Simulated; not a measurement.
# Ge2Cl6Cd2, a composed functional: a self-consistent calculation at fixed positions

Program: an electronic-structure code (development build), plane waves with its own PAW datasets. The cell is a known structure type with other elements put in, then strained and with its atoms displaced. It was generated, and needn't be a real material.

## Input

Lengths are in Å, energies in eV and positions fractional. Keys for the starting density, mixing and convergence are left out.

```yaml
crystal:
  lattice:
    - [7.516297, -0.038149, 0.121691]
    - [-0.033149, 6.623308, 0.00931]
    - [-1.450603, 0.015258, 5.278756]
  atoms:
    - { symbol: Ge, position: [0.098067, 0.2751, 0.071472] }
    - { symbol: Ge, position: [0.868512, 0.728621, 0.934277] }
    - { symbol: Cl, position: [0.130064, 0.222091, 0.665657] }
    - { symbol: Cl, position: [0.871602, 0.753674, 0.332749] }
    - { symbol: Cl, position: [0.326435, 0.99083, 0.218861] }
    - { symbol: Cl, position: [0.686775, 0.510051, 0.789875] }
    - { symbol: Cl, position: [0.685175, 0.997919, 0.80482] }
    - { symbol: Cl, position: [0.328288, 0.481842, 0.182409] }
    - { symbol: Cd, position: [0.700134, 0.264971, 0.361716] }
    - { symbol: Cd, position: [0.319164, 0.748937, 0.659739] }
kpoints:
  mp_grid: { grid: [3, 3, 4], shift: [0.5, 0.0, 0.5] }
magnetization:
  spin_polarized: false
scf:
  occupations: { method: fermi_dirac }
  lower_state_search: "off"
hamiltonian:
  pseudopotentials: { kind: paw }
  xc: { exchange: r2scan, correlation: pbe }
basis:
  ecutwfc: 500
```

## Result

- Free energy: -31647.4836 eV per cell, -3164.7484 eV per atom (its zero depends on the PAW datasets)
- Energy extrapolated to zero smearing: -31647.3852 eV per cell
- Valence electrons: 110
- k-points at the start of the run: 18
- Spin: not polarised

Electrons near each atom are the smooth valence density's integral over a sphere (radii in Å: Ge 1.40, Cl 1.28, Cd 1.40). The spheres may overlap, only waves up to 11 Å⁻¹ are summed, and the values aren't ionic charges.

| Atom | Electrons |
|---|---|
| Ge 1 | 12.78 |
| Ge 2 | 13.37 |
| Cl 3 | 6.24 |
| Cl 4 | 6.29 |
| Cl 5 | 6.20 |
| Cl 6 | 6.45 |
| Cl 7 | 6.27 |
| Cl 8 | 6.30 |
| Cd 9 | 18.47 |
| Cd 10 | 18.40 |

Long-wave Fourier components of the smooth valence density, as its integral over the cell times exp(-iG·r), in electrons:

| h k l | d, Å | Re | Im |
|---|---|---|---|
| 1 0 0 | 7.280 | 3.72 | 3.19 |
| 0 1 0 | 6.623 | -4.11 | 0.37 |
| 0 0 1 | 5.301 | 2.52 | 1.00 |
| 1 -1 0 | 4.921 | -8.94 | 1.16 |
| 1 0 -1 | 4.907 | 9.55 | 1.92 |
| 1 1 0 | 4.877 | 6.18 | -5.46 |
| 0 1 1 | 4.145 | -29.8 | 3.23 |
| 0 1 -1 | 4.133 | 23.8 | 0.55 |
| 1 -1 -1 | 3.960 | 32.4 | 2.46 |
| 1 1 -1 | 3.926 | -37.3 | 1.18 |
| 1 0 1 | 3.853 | 22.7 | -2.32 |
| 2 0 0 | 3.640 | -30.5 | 4.28 |
| 2 0 -1 | 3.425 | 17.1 | 2.37 |
| 1 -1 1 | 3.334 | 15.5 | 2.99 |

This state isn't known to be the ground state.
